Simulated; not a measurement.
# PbNiF6, PBE: a self-consistent calculation at fixed positions

Program: an electronic-structure code (development build), plane waves with its own PAW datasets. The cell is strained, with displaced atoms. It was generated, and needn't be a real material.

## Input

Lengths are in Å, energies in eV and positions fractional. Keys for the starting density, mixing and convergence are left out.

```yaml
crystal:
  lattice:
    - [2.562175, 4.579418, 0.052767]
    - [-2.590808, 4.595949, 0.197763]
    - [-0.120331, -2.928893, 4.552292]
  atoms:
    - { symbol: Pb, position: [0.537703, 0.535273, 0.539819] }
    - { symbol: Ni, position: [0.985504, 0.972022, 0.976839] }
    - { symbol: F, position: [0.221284, 0.610864, 0.751291] }
    - { symbol: F, position: [0.916164, 0.234382, 0.742524] }
    - { symbol: F, position: [0.616858, 0.863991, 0.728945] }
    - { symbol: F, position: [0.761801, 0.350104, 0.220536] }
    - { symbol: F, position: [0.124872, 0.724987, 0.244092] }
    - { symbol: F, position: [0.388472, 0.056425, 0.234658] }
kpoints:
  mp_grid: { grid: [4, 4, 4], shift: [0.5, 0.5, 0.0] }
magnetization:
  spin_polarized: false
scf:
  occupations: { method: fermi_dirac }
  lower_state_search: "off"
hamiltonian:
  pseudopotentials: { kind: paw }
  xc: pbe
basis:
  ecutwfc: 420
```

## Result

- Free energy: -22591.0179 eV per cell, -2823.8772 eV per atom (its zero depends on the PAW datasets)
- Energy extrapolated to zero smearing: -22590.9276 eV per cell
- Valence electrons: 74
- k-points at the start of the run: 32
- Spin: not polarised

Electrons near each atom are the smooth valence density's integral over a sphere (radii in Å: Pb 1.40, Ni 1.38, F 0.96). The spheres may overlap, only waves up to 11 Å⁻¹ are summed, and the values aren't ionic charges.

| Atom | Electrons |
|---|---|
| Pb 1 | 12.74 |
| Ni 2 | 17.73 |
| F 3 | 6.68 |
| F 4 | 6.73 |
| F 5 | 6.90 |
| F 6 | 6.68 |
| F 7 | 6.71 |
| F 8 | 6.61 |

Long-wave Fourier components of the smooth valence density, as its integral over the cell times exp(-iG·r), in electrons:

| h k l | d, Å | Re | Im |
|---|---|---|---|
| 0 0 1 | 4.625 | 6.51 | 4.63 |
| 0 1 0 | 4.375 | 6.64 | 6.18 |
| 1 1 -1 | 4.282 | 7.45 | 5.26 |
| 1 0 0 | 4.236 | 7.72 | 2.49 |
| 1 1 0 | 3.924 | 25.4 | -1.56 |
| 1 0 -1 | 3.801 | 26.9 | -2.62 |
| 0 1 -1 | 3.648 | 25.6 | 0.88 |
| 0 1 1 | 2.853 | 15.1 | -1.25 |
| 1 0 1 | 2.714 | 15.6 | 1.21 |
| 1 1 -2 | 2.695 | 18.7 | 0.55 |
| 1 2 -1 | 2.632 | 6.52 | -1.43 |
| 2 1 -1 | 2.622 | 3.24 | -1.07 |
| 1 -1 0 | 2.573 | 2.20 | 1.67 |
| 1 1 1 | 2.434 | 6.87 | 6.92 |

This state isn't known to be the ground state.
